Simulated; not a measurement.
# Se8Ag4Er4, r2SCAN: a self-consistent calculation at fixed positions

Program: an electronic-structure code (development build), plane waves with its own PAW datasets. The cell is strained, with displaced atoms. It was generated, and needn't be a real material.

## Input

Lengths are in Å, energies in eV and positions fractional. Keys for the starting density, mixing and convergence are left out.

```yaml
crystal:
  lattice:
    - [6.976108, -0.002326, 0.10929]
    - [-0.004662, 13.939955, -0.203725]
    - [0.0664, -0.061753, 4.195747]
  atoms:
    - { symbol: Se, position: [0.073763, 0.241837, 0.737746] }
    - { symbol: Se, position: [0.443291, 0.771932, 0.235001] }
    - { symbol: Se, position: [0.602681, 0.276829, 0.20026] }
    - { symbol: Se, position: [0.948871, 0.72245, 0.736568] }
    - { symbol: Ag, position: [0.293176, 0.379771, 0.041779] }
    - { symbol: Ag, position: [0.194093, 0.617962, 0.51055] }
    - { symbol: Ag, position: [0.808617, 0.109043, 0.012242] }
    - { symbol: Ag, position: [0.687742, 0.863387, 0.520609] }
    - { symbol: Se, position: [0.494841, 0.006354, 0.721809] }
    - { symbol: Se, position: [0.974664, 0.958816, 0.224561] }
    - { symbol: Se, position: [0.985749, 0.460965, 0.261891] }
    - { symbol: Se, position: [0.480916, 0.522613, 0.75699] }
    - { symbol: Er, position: [0.279815, 0.13325, 0.20104] }
    - { symbol: Er, position: [0.207501, 0.875236, 0.730324] }
    - { symbol: Er, position: [0.784836, 0.370552, 0.76839] }
    - { symbol: Er, position: [0.699802, 0.622113, 0.263233] }
kpoints:
  mp_grid: { grid: [3, 2, 4], shift: [0.5, 0.5, 0.0] }
magnetization:
  spin_polarized: false
scf:
  occupations: { method: gaussian, width: 0.192 }
  lower_state_search: standard
hamiltonian:
  pseudopotentials: { kind: paw }
  xc: r2scan
basis:
  ecutwfc: 500
```

## Result

- Free energy: -122646.0403 eV per cell, -7665.3775 eV per atom (its zero depends on the PAW datasets)
- Energy extrapolated to zero smearing: -122645.4928 eV per cell
- Valence electrons: 292
- k-points at the start of the run: 12
- Spin: not polarised

Electrons near each atom are the smooth valence density's integral over a sphere (radii in Å: Se 1.40, Ag 1.40, Er 1.40). The spheres may overlap, only waves up to 11 Å⁻¹ are summed, and the values aren't ionic charges.

| Atom | Electrons |
|---|---|
| Se 1 | 15.13 |
| Se 2 | 15.14 |
| Se 3 | 15.17 |
| Se 4 | 15.17 |
| Ag 5 | 18.02 |
| Ag 6 | 18.03 |
| Ag 7 | 17.92 |
| Ag 8 | 18.10 |
| Se 9 | 15.14 |
| Se 10 | 15.11 |
| Se 11 | 15.17 |
| Se 12 | 15.11 |
| Er 13 | 19.80 |
| Er 14 | 19.91 |
| Er 15 | 20.00 |
| Er 16 | 19.85 |

Long-wave Fourier components of the smooth valence density, as the integral over the cell of the density times exp(-iG·r), in electrons:

| h k l | d, Å | Re | Im |
|---|---|---|---|
| 0 1 0 | 13.935 | -3.61 | 2.30 |
| 1 0 0 | 6.973 | 2.12 | 2.06 |
| 0 2 0 | 6.968 | -0.82 | 11.7 |
| 1 1 0 | 6.236 | 0.43 | -12.3 |
| 1 -1 0 | 6.236 | -0.22 | -1.49 |
| 1 2 0 | 4.929 | -5.45 | 1.25 |
| 1 -2 0 | 4.929 | 0.51 | -1.67 |
| 0 3 0 | 4.645 | 4.17 | 4.30 |
| 0 0 1 | 4.193 | 5.78 | -0.90 |
| 0 1 -1 | 4.048 | 9.51 | -53.1 |
| 0 1 1 | 3.983 | -2.05 | -46.8 |
| 1 3 0 | 3.866 | 7.78 | 19.4 |
| 1 -3 0 | 3.866 | 0.19 | 24.4 |
| 1 0 1 | 3.644 | 3.94 | 10.9 |

This state isn't known to be the ground state. Spin polarisation was switched off, and a magnetic state may lie much lower.
